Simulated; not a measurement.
# LiZnP, PBE: a self-consistent calculation at fixed positions

Program: an electronic-structure code (development build), plane waves with its own PAW datasets. The cell matches entry 1538772 of the Crystallography Open Database, at 1.041 times its volume per atom.

## Input

Lengths are in Å, energies in eV and positions fractional. Keys for the starting density, mixing and convergence are left out.

```yaml
crystal:
  lattice:
    - [0.0, 2.92821, 2.92821]
    - [2.92821, 0.0, 2.92821]
    - [2.92821, 2.92821, 0.0]
  atoms:
    - { symbol: Li, position: [0.75, 0.75, 0.75] }
    - { symbol: Zn, position: [0.25, 0.25, 0.25] }
    - { symbol: P, position: [0.0, 0.0, 0.0] }
kpoints:
  mp_grid: { grid: [5, 5, 5], shift: [0.0, 0.0, 0.0] }
magnetization:
  spin_polarized: false
scf:
  occupations: { method: fermi_dirac }
  lower_state_search: "off"
hamiltonian:
  pseudopotentials: { kind: paw }
  xc: pbe
basis:
  ecutwfc: 420
```

## Result

- Free energy: -4281.0566 eV per cell, -1427.0189 eV per atom (its zero depends on the PAW datasets)
- Energy extrapolated to zero smearing: -4281.0565 eV per cell
- Valence electrons: 20
- k-points at the start of the run: 10
- Spin: not polarised

Electrons near each atom are the smooth valence density's integral over a sphere (radii in Å: Li 1.40, Zn 1.40, P 1.39). The spheres may overlap, only waves up to 11 Å⁻¹ are summed, and the values aren't ionic charges.

| Atom | Electrons |
|---|---|
| Li 1 | 2.91 |
| Zn 2 | 11.25 |
| P 3 | 4.65 |

Long-wave Fourier components of the smooth valence density, as its integral over the cell times exp(-iG·r), in electrons:

| h k l | d, Å | Re | Im |
|---|---|---|---|
| 0 0 1 | 3.381 | 2.30 | -6.97 |
| 0 1 0 | 3.381 | 2.30 | -6.97 |
| 1 0 0 | 3.381 | 2.30 | -6.97 |
| 1 1 1 | 3.381 | 2.30 | 6.97 |
| 0 1 1 | 2.928 | -8.40 | 0.00 |
| 1 0 1 | 2.928 | -8.40 | 0.00 |
| 1 1 0 | 2.928 | -8.40 | 0.00 |
| 1 2 1 | 2.071 | 8.45 | 0.00 |
| 2 1 1 | 2.071 | 8.45 | 0.00 |
| 0 1 -1 | 2.071 | 8.45 | 0.00 |
| 1 0 -1 | 2.071 | 8.45 | 0.00 |
| 1 1 2 | 2.071 | 8.45 | 0.00 |
| 1 -1 0 | 2.071 | 8.45 | 0.00 |
| 0 1 2 | 1.766 | -0.04 | 4.32 |

This state isn't known to be the ground state.
